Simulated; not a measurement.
# Se4Br4Y4, a composed functional: a self-consistent calculation at fixed positions

Program: an electronic-structure code (development build), plane waves with its own PAW datasets. The cell is a known structure type with other elements put in, at an estimated volume. It was generated, and needn't be a real material.

## Input

Lengths are in Å, energies in eV and positions fractional. Keys for the starting density, mixing and convergence are left out.

```yaml
crystal:
  lattice:
    - [4.153719, 0.0, 0.0]
    - [0.0, 4.154234, 0.0]
    - [0.0, 0.0, 18.160558]
  atoms:
    - { symbol: Se, position: [0.248, 0.7465, 0.18591] }
    - { symbol: Se, position: [0.252, 0.7535, 0.68591] }
    - { symbol: Se, position: [0.752, 0.2535, 0.81409] }
    - { symbol: Se, position: [0.748, 0.2465, 0.31409] }
    - { symbol: Br, position: [0.2362, 0.2638, 0.99997] }
    - { symbol: Br, position: [0.2638, 0.2362, 0.49997] }
    - { symbol: Br, position: [0.7638, 0.7362, 3.0e-05] }
    - { symbol: Br, position: [0.7362, 0.7638, 0.50003] }
    - { symbol: "Y", position: [0.2454, 0.7444, 0.35971] }
    - { symbol: "Y", position: [0.2546, 0.7556, 0.85971] }
    - { symbol: "Y", position: [0.7546, 0.2556, 0.64029] }
    - { symbol: "Y", position: [0.7454, 0.2444, 0.14029] }
kpoints:
  mp_grid: { grid: [4, 4, 1], shift: [0.0, 0.0, 0.0] }
magnetization:
  spin_polarized: false
scf:
  occupations: { method: fermi_dirac }
  lower_state_search: "off"
hamiltonian:
  pseudopotentials: { kind: paw }
  xc: { exchange: r2scan, correlation: pbe }
basis:
  ecutwfc: 500
```

## Result

- Free energy: -48537.6487 eV per cell, -4044.8041 eV per atom (its zero depends on the PAW datasets)
- Energy extrapolated to zero smearing: -48537.6177 eV per cell
- Valence electrons: 136
- k-points at the start of the run: 10
- Spin: not polarised

Electrons near each atom are the smooth valence density's integral over a sphere (radii in Å: Se 1.40, Br 1.40, Y 1.40). The spheres may overlap, only waves up to 11 Å⁻¹ are summed, and the values aren't ionic charges.

| Atom | Electrons |
|---|---|
| Se 1 | 15.10 |
| Se 2 | 15.10 |
| Se 3 | 15.10 |
| Se 4 | 15.10 |
| Br 5 | 6.20 |
| Br 6 | 6.20 |
| Br 7 | 6.20 |
| Br 8 | 6.20 |
| Y 9 | 8.58 |
| Y 10 | 8.58 |
| Y 11 | 8.58 |
| Y 12 | 8.58 |

Long-wave Fourier components of the smooth valence density, as its integral over the cell times exp(-iG·r), in electrons:

| h k l | d, Å | Re | Im |
|---|---|---|---|
| 0 0 2 | 9.080 | -24.2 | 0.00 |
| 0 0 4 | 4.540 | -9.80 | 0.00 |
| 0 1 1 | 4.050 | -1.30 | 0.00 |
| 0 1 -1 | 4.050 | -1.30 | 0.00 |
| 1 0 1 | 4.049 | 1.22 | 0.00 |
| 1 0 -1 | 4.049 | 1.22 | 0.00 |
| 0 1 2 | 3.778 | 10.9 | 0.00 |
| 0 1 -2 | 3.778 | -10.9 | 0.00 |
| 1 0 2 | 3.777 | -10.9 | 0.00 |
| 1 0 -2 | 3.777 | 10.9 | 0.00 |
| 0 1 3 | 3.425 | -0.95 | 0.00 |
| 0 1 -3 | 3.425 | -0.95 | 0.00 |
| 1 0 3 | 3.425 | 1.24 | 0.00 |
| 1 0 -3 | 3.425 | 1.24 | 0.00 |

This state isn't known to be the ground state.
